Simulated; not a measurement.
# Ge2O6Li4, LDA: a self-consistent calculation at fixed positions

Program: an electronic-structure code (development build), plane waves with its own PAW datasets. The cell is a slab in vacuum. It was generated, and needn't be a real material.

## Input

Lengths are in Å, energies in eV and positions fractional. Keys for the starting density, mixing and convergence are left out.

```yaml
crystal:
  lattice:
    - [5.697402, 0.0, 0.0]
    - [-0.04951, 4.992319, 0.0]
    - [0.0, 0.0, 20.33095911]
  atoms:
    - { symbol: Ge, position: [0.74076, 0.501932, 0.50197502] }
    - { symbol: Ge, position: [0.937967, 0.984506, 0.4180816] }
    - { symbol: O, position: [0.783925, 0.117564, 0.49113097] }
    - { symbol: O, position: [0.906311, 0.627117, 0.4316726] }
    - { symbol: Li, position: [0.940627, 0.986366, 0.57407319] }
    - { symbol: Li, position: [0.264594, 0.473138, 0.56585786] }
    - { symbol: Li, position: [0.408628, 0.974447, 0.49636909] }
    - { symbol: Li, position: [0.274801, 0.47821, 0.4199384] }
    - { symbol: O, position: [0.907326, 0.587099, 0.56584163] }
    - { symbol: O, position: [0.277048, 0.07464, 0.5819184] }
    - { symbol: O, position: [0.466879, 0.591033, 0.49565434] }
    - { symbol: O, position: [0.254956, 0.102769, 0.42447491] }
kpoints:
  mp_grid: { grid: [3, 4, 1], shift: [0.0, 0.5, 0.0] }
magnetization:
  spin_polarized: false
scf:
  occupations: { method: gaussian, width: 0.0188 }
  lower_state_search: "off"
hamiltonian:
  pseudopotentials: { kind: paw }
  xc: lda
efield:
  axis: 3
  dipole_correction: true
  amplitude: -0.085
basis:
  ecutwfc: 420
```

## Result

- Free energy: -12570.7961 eV per cell, -1047.5663 eV per atom (its zero depends on the PAW datasets)
- Energy extrapolated to zero smearing: -12570.7960 eV per cell
- Valence electrons: 76
- k-points at the start of the run: 6
- Spin: not polarised

Electrons near each atom are the smooth valence density's integral over a sphere (radii in Å: Ge 1.40, O 0.95, Li 1.40). The spheres may overlap, only waves up to 11 Å⁻¹ are summed, and the values aren't ionic charges.

| Atom | Electrons |
|---|---|
| Ge 1 | 15.23 |
| Ge 2 | 13.63 |
| O 3 | 5.66 |
| O 4 | 5.72 |
| Li 5 | 3.15 |
| Li 6 | 3.10 |
| Li 7 | 3.72 |
| Li 8 | 3.17 |
| O 9 | 5.73 |
| O 10 | 5.40 |
| O 11 | 5.83 |
| O 12 | 5.56 |

Long-wave Fourier components of the smooth valence density, as its integral over the cell times exp(-iG·r), in electrons:

| h k l | d, Å | Re | Im |
|---|---|---|---|
| 0 0 1 | 20.331 | -70.1 | -5.90 |
| 0 0 2 | 10.165 | 54.2 | 10.0 |
| 0 0 3 | 6.777 | -32.9 | -11.3 |
| 1 0 0 | 5.697 | 14.0 | 10.6 |
| 1 0 1 | 5.486 | -9.60 | -15.8 |
| 1 0 -1 | 5.486 | -13.7 | -6.44 |
| 0 0 4 | 5.083 | 11.9 | 9.62 |
| 0 1 0 | 4.992 | 0.32 | 1.38 |
| 1 0 2 | 4.970 | 1.76 | 20.3 |
| 1 0 -2 | 4.970 | 8.56 | 4.61 |
| 0 1 1 | 4.848 | 1.88 | -6.14 |
| 0 1 -1 | 4.848 | 0.87 | 3.34 |
| 0 1 2 | 4.481 | -6.61 | 9.64 |
| 0 1 -2 | 4.481 | -5.00 | -6.84 |

This state isn't known to be the ground state.
